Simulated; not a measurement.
# Cd2LiAlF6, r2SCAN: a self-consistent calculation at fixed positions

Program: an electronic-structure code (development build), plane waves with its own PAW datasets. The cell is a known structure type with other elements put in, at an estimated volume. It was generated, and needn't be a real material.

## Input

Lengths are in Å, energies in eV and positions fractional. Keys for the starting density, mixing and convergence are left out.

```yaml
crystal:
  lattice:
    - [0.0, 3.731568, 3.731568]
    - [3.731568, 0.0, 3.731568]
    - [3.731568, 3.731568, 0.0]
  atoms:
    - { symbol: Cd, position: [0.25, 0.25, 0.25] }
    - { symbol: Cd, position: [0.75, 0.75, 0.75] }
    - { symbol: Li, position: [0.5, 0.5, 0.5] }
    - { symbol: Al, position: [0.0, 0.0, 0.0] }
    - { symbol: F, position: [0.7689, 0.2311, 0.2311] }
    - { symbol: F, position: [0.2311, 0.7689, 0.2311] }
    - { symbol: F, position: [0.2311, 0.7689, 0.7689] }
    - { symbol: F, position: [0.7689, 0.2311, 0.7689] }
    - { symbol: F, position: [0.2311, 0.2311, 0.7689] }
    - { symbol: F, position: [0.7689, 0.7689, 0.2311] }
kpoints:
  mp_grid: { grid: [4, 4, 4], shift: [0.0, 0.0, 0.0] }
magnetization:
  spin_polarized: false
scf:
  occupations: { method: fermi_dirac, width: 0.0141 }
  lower_state_search: "off"
hamiltonian:
  pseudopotentials: { kind: paw }
  xc: r2scan
basis:
  ecutwfc: 500
```

## Result

- Free energy: -22148.6657 eV per cell, -2214.8666 eV per atom (its zero depends on the PAW datasets)
- Energy extrapolated to zero smearing: -22148.6645 eV per cell
- Valence electrons: 88
- k-points at the start of the run: 8
- Spin: not polarised

Electrons near each atom are the smooth valence density's integral over a sphere (radii in Å: Cd 1.40, Li 1.40, Al 1.40, F 0.96). The spheres may overlap, only waves up to 11 Å⁻¹ are summed, and the values aren't ionic charges.

| Atom | Electrons |
|---|---|
| Cd 1 | 18.58 |
| Cd 2 | 18.58 |
| Li 3 | 3.54 |
| Al 4 | 6.48 |
| F 5 | 6.84 |
| F 6 | 6.84 |
| F 7 | 6.84 |
| F 8 | 6.84 |
| F 9 | 6.84 |
| F 10 | 6.84 |

Long-wave Fourier components of the smooth valence density, as its integral over the cell times exp(-iG·r), in electrons:

| h k l | d, Å | Re | Im |
|---|---|---|---|
| 0 0 1 | 4.309 | 3.44 | 0.00 |
| 0 1 0 | 4.309 | 3.44 | 0.00 |
| 1 0 0 | 4.309 | 3.44 | 0.00 |
| 1 1 1 | 4.309 | 3.44 | 0.00 |
| 0 1 1 | 3.732 | -15.1 | 0.00 |
| 1 0 1 | 3.732 | -15.1 | 0.00 |
| 1 1 0 | 3.732 | -15.1 | 0.00 |
| 1 2 1 | 2.639 | 16.9 | 0.00 |
| 2 1 1 | 2.639 | 16.9 | 0.00 |
| 0 1 -1 | 2.639 | 16.9 | 0.00 |
| 1 0 -1 | 2.639 | 16.9 | 0.00 |
| 1 1 2 | 2.639 | 16.9 | 0.00 |
| 1 -1 0 | 2.639 | 16.9 | 0.00 |
| 0 1 2 | 2.250 | -2.57 | 0.00 |

This state isn't known to be the ground state.
